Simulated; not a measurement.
# Re2O4, PBE +U with spin-orbit coupling: a self-consistent calculation at fixed positions

Program: an electronic-structure code (development build), plane waves with its own PAW datasets. The cell is a known structure type with other elements put in, at an estimated volume. It was generated, and needn't be a real material.

## Input

Lengths are in Å, energies in eV and positions fractional. Keys for the starting density, mixing and convergence are left out.

```yaml
crystal:
  lattice:
    - [4.67449388, 0.0, 0.0]
    - [0.0, 4.67449388, 0.0]
    - [0.0, 0.0, 3.07278639]
  atoms:
    - { symbol: Re, position: [0.0, 0.0, 0.0] }
    - { symbol: Re, position: [0.5, 0.5, 0.5] }
    - { symbol: O, position: [0.304, 0.304, 0.0] }
    - { symbol: O, position: [0.696, 0.696, 0.0] }
    - { symbol: O, position: [0.804, 0.196, 0.5] }
    - { symbol: O, position: [0.196, 0.804, 0.5] }
kpoints:
  mp_grid: { grid: [4, 4, 6], shift: [0.5, 0.5, 0.0] }
magnetization:
  noncollinear: true
  spin_orbit: true
scf:
  occupations: { method: fermi_dirac }
hamiltonian:
  pseudopotentials: { kind: paw_fr }
  xc: pbe
  hubbard:
    projectors: all-electron-ortho-atomic
    sites: [{ species: Re, l: d, u_eff: 1.03 }]
basis:
  ecutwfc: 420
```

## Result

- Free energy: -24054.7882 eV per cell, -4009.1314 eV per atom (its zero depends on the PAW datasets)
- Energy extrapolated to zero smearing: -24054.7044 eV per cell
- Valence electrons: 54
- k-points at the start of the run: 12
- Spin: spinor wavefunctions, with every site's spin moment under 0.01 μB

Electrons near each atom are the smooth valence density's integral over a sphere (radii in Å: Re 1.40, O 0.95). The spheres may overlap, only waves up to 11 Å⁻¹ are summed, and the values aren't ionic charges.

| Atom | Electrons |
|---|---|
| Re 1 | 14.14 |
| Re 2 | 14.14 |
| O 3 | 5.80 |
| O 4 | 5.80 |
| O 5 | 5.80 |
| O 6 | 5.80 |

Eigenvalues of the Hubbard occupation matrices (spin and orbital together):

- Re 1 5d: 0.35 0.35 0.36 0.36 0.41 0.41 0.71 0.71 0.76 0.76
- Re 2 5d: 0.35 0.35 0.36 0.36 0.41 0.41 0.71 0.71 0.76 0.76

Long-wave Fourier components of the smooth valence density, as its integral over the cell times exp(-iG·r), in electrons:

| h k l | d, Å | Re | Im |
|---|---|---|---|
| 1 1 0 | 3.305 | 19.8 | 0.00 |
| 1 -1 0 | 3.305 | 19.8 | 0.00 |
| 0 1 1 | 2.568 | 8.36 | 0.00 |
| 0 1 -1 | 2.568 | 8.36 | 0.00 |
| 1 0 1 | 2.568 | 8.36 | 0.00 |
| 1 0 -1 | 2.568 | 8.36 | 0.00 |
| 0 2 0 | 2.337 | 0.70 | 0.00 |
| 2 0 0 | 2.337 | 0.70 | 0.00 |
| 1 1 1 | 2.251 | -12.3 | 0.00 |
| 1 1 -1 | 2.251 | -12.3 | 0.00 |
| 1 -1 1 | 2.251 | 12.3 | 0.00 |
| 1 -1 -1 | 2.251 | 12.3 | 0.00 |
| 1 2 0 | 2.091 | 7.60 | 0.00 |
| 1 -2 0 | 2.091 | -7.60 | 0.00 |

A later search on this cell and these settings reached a state 68 meV per atom lower, so the state above isn't the ground state.
